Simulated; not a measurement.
# Si4Cu4Nb5, PBE: a self-consistent calculation at fixed positions

Program: an electronic-structure code (development build), plane waves with its own PAW datasets. The cell is strained, with displaced atoms. It was generated, and needn't be a real material.

## Input

Lengths are in Å, energies in eV and positions fractional. Keys for the starting density, mixing and convergence are left out.

```yaml
crystal:
  lattice:
    - [-0.031007, -0.047263, 3.584332]
    - [5.065836, -5.292763, 1.815172]
    - [4.999752, 5.195673, -1.902936]
  atoms:
    - { symbol: Si, position: [0.273254, 0.208158, 0.691753] }
    - { symbol: Si, position: [0.464132, 0.309515, 0.216167] }
    - { symbol: Si, position: [0.74625, 0.799822, 0.333663] }
    - { symbol: Si, position: [0.607943, 0.684125, 0.799576] }
    - { symbol: Cu, position: [0.391401, 0.678794, 0.480218] }
    - { symbol: Cu, position: [0.110819, 0.499378, 0.675825] }
    - { symbol: Cu, position: [0.652702, 0.308539, 0.51898] }
    - { symbol: Cu, position: [0.926602, 0.467037, 0.323294] }
    - { symbol: Nb, position: [0.144578, 0.067601, 0.32132] }
    - { symbol: Nb, position: [0.143126, 0.679157, 0.06865] }
    - { symbol: Nb, position: [0.853783, 0.935907, 0.681924] }
    - { symbol: Nb, position: [0.762632, 0.31786, 0.932327] }
    - { symbol: Nb, position: [0.496394, 0.004739, 0.005465] }
kpoints:
  mp_grid: { grid: [5, 3, 3], shift: [0.5, 0.5, 0.5] }
magnetization:
  spin_polarized: false
scf:
  occupations: { method: fermi_dirac }
  lower_state_search: "off"
hamiltonian:
  pseudopotentials: { kind: paw }
  xc: pbe
basis:
  ecutwfc: 420
```

## Result

- Free energy: -51810.0085 eV per cell, -3985.3853 eV per atom (its zero depends on the PAW datasets)
- Energy extrapolated to zero smearing: -51809.9272 eV per cell
- Valence electrons: 157
- k-points at the start of the run: 23
- Spin: not polarised

Electrons near each atom are the smooth valence density's integral over a sphere (radii in Å: Si 1.40, Cu 1.40, Nb 1.40). The spheres may overlap, only waves up to 11 Å⁻¹ are summed, and the values aren't ionic charges.

| Atom | Electrons |
|---|---|
| Si 1 | 4.19 |
| Si 2 | 4.09 |
| Si 3 | 3.89 |
| Si 4 | 3.90 |
| Cu 5 | 19.08 |
| Cu 6 | 19.14 |
| Cu 7 | 19.23 |
| Cu 8 | 19.12 |
| Nb 9 | 11.39 |
| Nb 10 | 11.35 |
| Nb 11 | 11.35 |
| Nb 12 | 11.43 |
| Nb 13 | 11.45 |

Long-wave Fourier components of the smooth valence density, as its integral over the cell times exp(-iG·r), in electrons:

| h k l | d, Å | Re | Im |
|---|---|---|---|
| 0 1 0 | 7.315 | -27.8 | -5.13 |
| 0 0 1 | 7.176 | -30.3 | -0.35 |
| 0 1 -1 | 5.218 | 21.2 | 2.11 |
| 0 1 1 | 5.032 | 22.8 | 1.47 |
| 0 2 0 | 3.658 | 12.1 | 3.87 |
| 0 0 2 | 3.588 | 15.0 | 0.28 |
| 1 1 -1 | 3.417 | 7.57 | 4.28 |
| 1 0 -1 | 3.394 | 4.92 | 2.73 |
| 1 0 0 | 3.362 | 8.97 | 2.06 |
| 1 1 0 | 3.357 | 7.86 | 0.98 |
| 0 2 -1 | 3.308 | 11.3 | -2.68 |
| 0 1 -2 | 3.269 | -5.78 | 1.87 |
| 0 2 1 | 3.212 | -6.07 | -0.98 |
| 0 1 2 | 3.176 | 8.47 | 1.38 |

This state isn't known to be the ground state.
